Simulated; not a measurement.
# O7P2Br2Si4, PBE: a self-consistent calculation at fixed positions

Program: an electronic-structure code (development build), plane waves with its own PAW datasets. The cell is a crystal's, with a point defect. It was generated, and needn't be a real material.

## Input

Lengths are in Å, energies in eV and positions fractional. Keys for the starting density, mixing and convergence are left out.

```yaml
crystal:
  lattice:
    - [-13.00475, 0.06899, 0.222342]
    - [-0.077951, -0.043831, 4.63214]
    - [-0.061104, 4.187701, 2.27597]
  atoms:
    - { symbol: O, position: [0.843859, 0.258096, 0.626001] }
    - { symbol: O, position: [0.153762, 0.924533, 0.375816] }
    - { symbol: O, position: [0.672974, 0.315379, 0.611948] }
    - { symbol: O, position: [0.344466, 0.905436, 0.419521] }
    - { symbol: O, position: [0.239411, 0.020818, 0.929618] }
    - { symbol: P, position: [0.745173, 0.031134, 0.720073] }
    - { symbol: P, position: [0.241052, 0.757275, 0.275612] }
    - { symbol: Br, position: [0.009935, 0.48403, 0.983584] }
    - { symbol: Br, position: [0.500422, 0.511301, 0.003855] }
    - { symbol: O, position: [0.731863, 0.800417, 0.613763] }
    - { symbol: O, position: [0.255594, 0.405604, 0.341968] }
    - { symbol: Si, position: [0.889055, 0.784258, 0.418901] }
    - { symbol: Si, position: [0.132936, 0.203399, 0.610179] }
    - { symbol: Si, position: [0.61497, 0.819959, 0.378036] }
    - { symbol: Si, position: [0.401321, 0.167095, 0.614967] }
kpoints:
  mp_grid: { grid: [2, 5, 4], shift: [0.0, 0.5, 0.5] }
magnetization:
  spin_polarized: false
scf:
  occupations: { method: fermi_dirac }
  lower_state_search: "off"
hamiltonian:
  pseudopotentials: { kind: paw }
  xc: pbe
basis:
  ecutwfc: 420
```

## Result

- Free energy: -13586.6388 eV per cell, -905.7759 eV per atom (its zero depends on the PAW datasets)
- Energy extrapolated to zero smearing: -13586.6360 eV per cell
- Valence electrons: 82
- k-points at the start of the run: 20
- Spin: not polarised

Electrons near each atom are the smooth valence density's integral over a sphere (radii in Å: O 0.95, P 1.39, Br 1.40, Si 1.40). The spheres may overlap, only waves up to 11 Å⁻¹ are summed, and the values aren't ionic charges.

| Atom | Electrons |
|---|---|
| O 1 | 5.75 |
| O 2 | 5.86 |
| O 3 | 5.92 |
| O 4 | 5.65 |
| O 5 | 5.93 |
| P 6 | 9.20 |
| P 7 | 8.92 |
| Br 8 | 6.00 |
| Br 9 | 6.02 |
| O 10 | 6.08 |
| O 11 | 5.90 |
| Si 12 | 2.56 |
| Si 13 | 3.23 |
| Si 14 | 2.97 |
| Si 15 | 2.74 |

Long-wave Fourier components of the smooth valence density, as its integral over the cell times exp(-iG·r), in electrons:

| h k l | d, Å | Re | Im |
|---|---|---|---|
| 1 0 0 | 12.999 | -0.24 | -5.96 |
| 2 0 0 | 6.499 | -20.6 | -2.67 |
| 3 0 0 | 4.333 | 0.30 | 2.66 |
| 0 0 1 | 4.209 | -15.5 | 2.82 |
| 0 1 0 | 4.090 | 5.68 | -1.38 |
| 0 1 1 | 4.024 | 1.28 | 1.84 |
| 1 0 1 | 4.017 | -17.5 | -5.38 |
| 1 0 -1 | 3.991 | 19.4 | -5.75 |
| 1 1 0 | 3.929 | 3.95 | -7.90 |
| 1 1 1 | 3.882 | -1.17 | -1.14 |
| 1 -1 0 | 3.874 | -2.69 | -4.18 |
| 1 -1 -1 | 3.807 | 4.19 | 0.25 |
| 2 0 1 | 3.551 | 14.7 | -3.14 |
| 2 0 -1 | 3.515 | 15.9 | 0.68 |

This state isn't known to be the ground state.
